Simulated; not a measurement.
# Li2Rh2Sn8, r2SCAN: a self-consistent calculation at fixed positions

Program: an electronic-structure code (development build), plane waves with its own PAW datasets. The cell matches entry 1536690 of the Crystallography Open Database, at 1.030 times its volume per atom.

## Input

Lengths are in Å, energies in eV and positions fractional. Keys for the starting density, mixing and convergence are left out.

```yaml
crystal:
  lattice:
    - [0.0, 6.651847, 0.0]
    - [6.651847, 0.0, 0.0]
    - [3.325923, 3.325923, -5.737676]
  atoms:
    - { symbol: Li, position: [0.0, 0.0, 0.0] }
    - { symbol: Li, position: [0.5, 0.5, 0.0] }
    - { symbol: Rh, position: [0.25, 0.25, 0.5] }
    - { symbol: Rh, position: [0.75, 0.75, 0.5] }
    - { symbol: Sn, position: [0.70492, 0.52566, 0.26942] }
    - { symbol: Sn, position: [0.52566, 0.02566, 0.26942] }
    - { symbol: Sn, position: [0.02566, 0.20492, 0.26942] }
    - { symbol: Sn, position: [0.20492, 0.70492, 0.26942] }
    - { symbol: Sn, position: [0.79508, 0.29508, 0.73058] }
    - { symbol: Sn, position: [0.97434, 0.79508, 0.73058] }
    - { symbol: Sn, position: [0.47434, 0.97434, 0.73058] }
    - { symbol: Sn, position: [0.29508, 0.47434, 0.73058] }
kpoints:
  mp_grid: { grid: [3, 3, 3], shift: [0.0, 0.0, 0.0] }
magnetization:
  spin_polarized: false
scf:
  occupations: { method: cold, width: 0.0106 }
  lower_state_search: "off"
hamiltonian:
  pseudopotentials: { kind: paw }
  xc: r2scan
basis:
  ecutwfc: 500
```

## Result

- Free energy: -61553.9243 eV per cell, -5129.4937 eV per atom (its zero depends on the PAW datasets)
- Energy extrapolated to zero smearing: -61553.9241 eV per cell
- Valence electrons: 152
- k-points at the start of the run: 6
- Spin: not polarised

Electrons near each atom are the smooth valence density's integral over a sphere (radii in Å: Li 1.40, Rh 1.40, Sn 1.40). The spheres may overlap, only waves up to 11 Å⁻¹ are summed, and the values aren't ionic charges.

| Atom | Electrons |
|---|---|
| Li 1 | 2.78 |
| Li 2 | 2.78 |
| Rh 3 | 16.30 |
| Rh 4 | 16.30 |
| Sn 5 | 12.24 |
| Sn 6 | 12.24 |
| Sn 7 | 12.24 |
| Sn 8 | 12.24 |
| Sn 9 | 12.24 |
| Sn 10 | 12.24 |
| Sn 11 | 12.24 |
| Sn 12 | 12.24 |

Long-wave Fourier components of the smooth valence density, as its integral over the cell times exp(-iG·r), in electrons:

| h k l | d, Å | Re | Im |
|---|---|---|---|
| 0 0 1 | 5.738 | -36.2 | 0.00 |
| 1 -1 0 | 4.704 | 7.82 | 0.00 |
| 1 1 1 | 4.704 | 7.82 | 0.00 |
| 1 -1 -1 | 3.638 | -18.0 | 0.00 |
| 1 1 0 | 3.638 | -18.0 | 0.00 |
| 1 1 2 | 3.638 | -18.0 | 0.00 |
| 1 -1 1 | 3.638 | -18.0 | 0.00 |
| 0 2 1 | 3.326 | -3.10 | 0.00 |
| 2 0 1 | 3.326 | -3.10 | 0.00 |
| 1 2 1 | 2.880 | 31.8 | 0.00 |
| 1 2 2 | 2.880 | 31.8 | 0.00 |
| 1 -2 0 | 2.880 | -31.8 | 0.00 |
| 1 -2 -1 | 2.880 | -31.8 | 0.00 |
| 2 1 1 | 2.880 | -31.8 | 0.00 |

This state isn't known to be the ground state.
